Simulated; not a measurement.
# SmNi2Bi2, r2SCAN +U: a self-consistent calculation at fixed positions

Program: an electronic-structure code (development build), plane waves with its own PAW datasets. The cell is a known structure type with other elements put in, then strained and with its atoms displaced. It was generated, and needn't be a real material.

## Input

Lengths are in Å, energies in eV and positions fractional. Keys for the starting density, mixing and convergence are left out.

```yaml
crystal:
  lattice:
    - [-0.066987, 4.541653, -0.012749]
    - [4.559665, -0.066987, 0.005497]
    - [2.240023, 2.251981, -5.332583]
  atoms:
    - { symbol: Sm, position: [0.074056, 0.000623, 0.960697] }
    - { symbol: Ni, position: [0.737691, 0.211752, 0.496878] }
    - { symbol: Ni, position: [0.214567, 0.734238, 0.520862] }
    - { symbol: Bi, position: [0.37852, 0.368893, 0.259698] }
    - { symbol: Bi, position: [0.583088, 0.599172, 0.738398] }
kpoints:
  mp_grid: { grid: [4, 4, 4], shift: [0.0, 0.0, 0.5] }
magnetization:
  spin_polarized: false
scf:
  occupations: { method: methfessel_paxton, width: 0.047 }
hamiltonian:
  pseudopotentials: { kind: paw }
  xc: r2scan
  hubbard:
    projectors: all-electron-ortho-atomic
    sites:
      - { species: Ni, l: d, u_eff: 3.37 }
      - { species: Sm, l: f, u_eff: 3.04 }
basis:
  ecutwfc: 500
```

## Result

- Free energy: -44763.2550 eV per cell, -8952.6510 eV per atom (its zero depends on the PAW datasets)
- Energy extrapolated to zero smearing: -44763.2549 eV per cell
- Valence electrons: 82
- k-points at the start of the run: 32
- Spin: not polarised

Electrons near each atom are the smooth valence density's integral over a sphere (radii in Å: Sm 1.40, Ni 1.38, Bi 1.40). The spheres may overlap, only waves up to 11 Å⁻¹ are summed, and the values aren't ionic charges.

| Atom | Electrons |
|---|---|
| Sm 1 | 13.75 |
| Ni 2 | 17.71 |
| Ni 3 | 17.72 |
| Bi 4 | 13.07 |
| Bi 5 | 13.17 |

Eigenvalues of the Hubbard occupation matrices (for one spin):

- Sm 1 4f: 0.00 0.00 0.00 0.01 0.95 0.96 0.98
- Ni 2 3d: 0.88 0.89 0.90 0.93 0.95
- Ni 3 3d: 0.88 0.89 0.90 0.94 0.96

Long-wave Fourier components of the smooth valence density, as its integral over the cell times exp(-iG·r), in electrons:

| h k l | d, Å | Re | Im |
|---|---|---|---|
| 0 0 1 | 5.329 | -22.0 | 4.94 |
| 0 1 0 | 4.194 | -2.26 | -1.27 |
| 0 1 1 | 4.188 | -6.34 | 0.84 |
| 1 0 1 | 4.185 | -0.27 | -3.90 |
| 1 0 0 | 4.169 | -4.40 | -6.77 |
| 1 -1 0 | 3.265 | -2.67 | -3.32 |
| 1 1 1 | 3.170 | -2.51 | -5.78 |
| 1 0 2 | 2.805 | 18.8 | 1.84 |
| 0 1 -1 | 2.805 | 18.4 | -1.03 |
| 0 1 2 | 2.799 | 25.1 | 5.54 |
| 1 -1 1 | 2.791 | 32.2 | -3.79 |
| 1 0 -1 | 2.790 | 11.7 | -5.06 |
| 1 -1 -1 | 2.777 | 32.1 | -4.34 |
| 1 1 2 | 2.727 | 28.7 | 4.45 |

A later search on this cell and these settings reached a state 1.3 meV per atom lower, so the state above isn't the ground state.
